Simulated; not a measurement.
# YbAu2, a composed functional: a self-consistent calculation at fixed positions

Program: an electronic-structure code (development build), plane waves with its own PAW datasets. The cell matches entry 1510478 of the Crystallography Open Database, at 1.047 times its volume per atom.

## Input

Lengths are in Å, energies in eV and positions fractional. Keys for the starting density, mixing and convergence are left out.

```yaml
crystal:
  lattice:
    - [-1.8432203, 1.8432203, 4.5146203]
    - [1.8432203, -1.8432203, 4.5146203]
    - [1.8432203, 1.8432203, -4.5146203]
  atoms:
    - { symbol: Yb, position: [0.0, 0.0, 0.0], spin: 1.0 }
    - { symbol: Au, position: [0.325, 0.325, 0.0] }
    - { symbol: Au, position: [0.675, 0.675, 0.0] }
kpoints:
  mp_grid: { grid: [5, 5, 7], shift: [0, 0, 0] }
magnetization:
  spin_polarized: true
scf:
  occupations: { method: fermi_dirac }
hamiltonian:
  pseudopotentials: { kind: paw }
  xc: { exchange: pbe, correlation: pbe, exx: { coeff: 0.414 } }
basis:
  ecutwfc: 420
```

## Result

- Free energy: -40091.1503 eV per cell, -13363.7168 eV per atom (its zero depends on the PAW datasets)
- Energy extrapolated to zero smearing: -40091.1488 eV per cell
- Valence electrons: 62
- k-points at the start of the run: 54
- Spin: collinear
- Total spin moment of the cell: about 1.0 μB

Electrons near each atom are the smooth valence density's integral over a sphere (radii in Å: Yb 1.40, Au 1.40). The spheres may overlap, only waves up to 11 Å⁻¹ are summed, and the values aren't ionic charges. The spin moments are the program's own, from other spheres that don't overlap.

| Atom | Electrons | Spin moment, μB |
|---|---|---|
| Yb 1 | 21.80 | 1.01 |
| Au 2 | 17.92 | 0.00 |
| Au 3 | 17.92 | 0.00 |

Long-wave Fourier components of the smooth valence density, as its integral over the cell times exp(-iG·r), in electrons:

| h k l | d, Å | Re | Im |
|---|---|---|---|
| 1 1 -1 | 4.515 | 1.72 | 0.00 |
| 0 1 0 | 3.413 | 5.52 | 0.00 |
| 0 1 -1 | 3.413 | 5.52 | 0.00 |
| 1 0 0 | 3.413 | 5.52 | 0.00 |
| 1 0 -1 | 3.413 | 5.52 | 0.00 |
| 0 0 1 | 2.607 | 35.1 | 0.00 |
| 1 -1 0 | 2.607 | 35.1 | 0.00 |
| 2 1 -2 | 2.331 | 31.0 | 0.00 |
| 1 2 -2 | 2.331 | 31.0 | 0.00 |
| 1 2 -1 | 2.331 | 31.0 | 0.00 |
| 2 1 -1 | 2.331 | 31.0 | 0.00 |
| 2 0 -1 | 2.257 | 3.27 | 0.00 |
| 0 2 -1 | 2.257 | 3.27 | 0.00 |
| 1 1 0 | 2.257 | 3.26 | 0.00 |

This state isn't known to be the ground state.
